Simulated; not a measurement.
# CoO3H3, PBE: a self-consistent calculation at fixed positions

Program: an electronic-structure code (development build), plane waves with its own PAW datasets. The system is an isolated atom, molecule or cluster in a periodic box.

## Input

Lengths are in Å, energies in eV and positions fractional. Keys for the starting density, mixing and convergence are left out.

```yaml
crystal:
  lattice:
    - [11.176422, 0.0, 0.0]
    - [0.0, 11.474133, 0.0]
    - [0.0, 0.0, 10.134637]
  atoms:
    - { symbol: Co, position: [0.568533318, 0.494650217, 0.595749405], spin: 3 }
    - { symbol: O, position: [0.633430717, 0.638733882, 0.495361039] }
    - { symbol: H, position: [0.614460307, 0.642941817, 0.404250595] }
    - { symbol: O, position: [0.628890292, 0.361425413, 0.49845972] }
    - { symbol: H, position: [0.606776367, 0.357058183, 0.410680001] }
    - { symbol: O, position: [0.397025723, 0.4978503, 0.565252192] }
    - { symbol: H, position: [0.366569283, 0.500353617, 0.470590255] }
kpoints:
  mp_grid: { grid: [1, 1, 1], shift: [0.0, 0.0, 0.0] }
magnetization:
  spin_polarized: true
scf:
  occupations: { method: gaussian, width: 0.0927 }
hamiltonian:
  pseudopotentials: { kind: paw }
  xc: pbe
basis:
  ecutwfc: 420
```

## Result

- Free energy: -6871.3199 eV per cell, -981.6171 eV per atom (its zero depends on the PAW datasets)
- Energy extrapolated to zero smearing: -6871.3199 eV per cell
- Valence electrons: 38
- k-points at the start of the run: 1
- Spin: collinear
- Total spin moment of the cell: about 4.0 μB

Electrons near each atom are the smooth valence density's integral over a sphere (radii in Å: Co 1.39, O 0.95, H 0.66). The spheres may overlap, only waves up to 11 Å⁻¹ are summed, and the values aren't ionic charges. The spin moments are the program's own, from other spheres that don't overlap.

| Atom | Electrons | Spin moment, μB |
|---|---|---|
| Co 1 | 16.22 | 2.53 |
| O 2 | 5.71 | 0.14 |
| H 3 | 1.10 | 0.00 |
| O 4 | 5.77 | 0.12 |
| H 5 | 1.17 | 0.00 |
| O 6 | 5.67 | 0.16 |
| H 7 | 0.92 | 0.00 |

Long-wave Fourier components of the smooth valence density, as its integral over the cell times exp(-iG·r), in electrons:

| h k l | d, Å | Re | Im |
|---|---|---|---|
| 0 1 0 | 11.474 | -32.0 | -0.60 |
| 1 0 0 | 11.176 | -29.6 | 12.5 |
| 0 0 1 | 10.135 | -33.4 | 10.3 |
| 1 1 0 | 8.006 | 25.6 | -7.98 |
| 1 -1 0 | 8.006 | 25.5 | -9.27 |
| 0 1 1 | 7.596 | 28.1 | -9.89 |
| 0 1 -1 | 7.596 | 27.2 | 10.9 |
| 1 0 1 | 7.508 | 24.2 | -20.3 |
| 1 0 -1 | 7.508 | 27.3 | -2.14 |
| 1 1 1 | 6.282 | -20.5 | 16.3 |
| 1 1 -1 | 6.282 | -23.3 | -2.30 |
| 1 -1 1 | 6.282 | -19.8 | 17.0 |
| 1 -1 -1 | 6.282 | -24.0 | -0.82 |
| 0 2 0 | 5.737 | 19.1 | 1.15 |

This state isn't known to be the ground state.
